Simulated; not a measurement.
# MnO3Y, r2SCAN +U: a self-consistent calculation at fixed positions

Program: an electronic-structure code (development build), plane waves with its own PAW datasets. The cell is a known structure type with other elements put in, at an estimated volume. It was generated, and needn't be a real material.

## Input

Lengths are in Å, energies in eV and positions fractional. Keys for the starting density, mixing and convergence are left out.

```yaml
crystal:
  lattice:
    - [4.02272009, 0.0, 0.0]
    - [0.0, 4.02272009, 0.0]
    - [0.0, 0.0, 4.02272009]
  atoms:
    - { symbol: Mn, position: [0.0, 0.0, 0.0], spin: 4.0 }
    - { symbol: O, position: [0.5, 0.0, 0.0] }
    - { symbol: O, position: [0.0, 0.5, 0.0] }
    - { symbol: O, position: [0.0, 0.0, 0.5] }
    - { symbol: "Y", position: [0.5, 0.5, 0.5] }
kpoints:
  mp_grid: { grid: [5, 5, 5], shift: [0.5, 0.5, 0.5] }
magnetization:
  spin_polarized: true
scf:
  occupations: { method: fermi_dirac, width: 0.0148 }
hamiltonian:
  pseudopotentials: { kind: paw }
  xc: r2scan
  hubbard:
    projectors: all-electron-ortho-atomic
    sites: [{ species: Mn, l: d, u_eff: 5.03 }]
basis:
  ecutwfc: 500
```

## Result

- Free energy: -9472.6944 eV per cell, -1894.5389 eV per atom (its zero depends on the PAW datasets)
- Energy extrapolated to zero smearing: -9472.6937 eV per cell
- Valence electrons: 44
- k-points at the start of the run: 10
- Spin: collinear
- Total spin moment of the cell: about 4.0 μB

Electrons near each atom are the smooth valence density's integral over a sphere (radii in Å: Mn 1.40, O 0.95, Y 1.40). The spheres may overlap, only waves up to 11 Å⁻¹ are summed, and the values aren't ionic charges. The spin moments are the program's own, from other spheres that don't overlap.

| Atom | Electrons | Spin moment, μB |
|---|---|---|
| Mn 1 | 14.87 | 3.73 |
| O 2 | 5.68 | -0.10 |
| O 3 | 5.68 | -0.10 |
| O 4 | 5.68 | -0.10 |
| Y 5 | 8.41 | 0.02 |

Eigenvalues of the Hubbard occupation matrices (spin up; spin down):

- Mn 1 3d: 0.81 0.81 1.00 1.00 1.00; 0.05 0.05 0.05 0.14 0.14

Long-wave Fourier components of the smooth valence density, as the integral over the cell of the density times exp(-iG·r), in electrons:

| h k l | d, Å | Re | Im |
|---|---|---|---|
| 0 0 1 | 4.023 | 10.3 | 0.00 |
| 0 1 0 | 4.023 | 10.3 | 0.00 |
| 1 0 0 | 4.023 | 10.3 | 0.00 |
| 0 1 1 | 2.845 | 10.3 | 0.00 |
| 0 1 -1 | 2.845 | 10.3 | 0.00 |
| 1 0 1 | 2.845 | 10.3 | 0.00 |
| 1 0 -1 | 2.845 | 10.3 | 0.00 |
| 1 1 0 | 2.845 | 10.3 | 0.00 |
| 1 -1 0 | 2.845 | 10.3 | 0.00 |
| 1 1 1 | 2.322 | -6.04 | 0.00 |
| 1 1 -1 | 2.322 | -6.04 | 0.00 |
| 1 -1 1 | 2.322 | -6.04 | 0.00 |
| 1 -1 -1 | 2.322 | -6.04 | 0.00 |
| 0 0 2 | 2.011 | 19.5 | 0.00 |

This state isn't known to be the ground state.
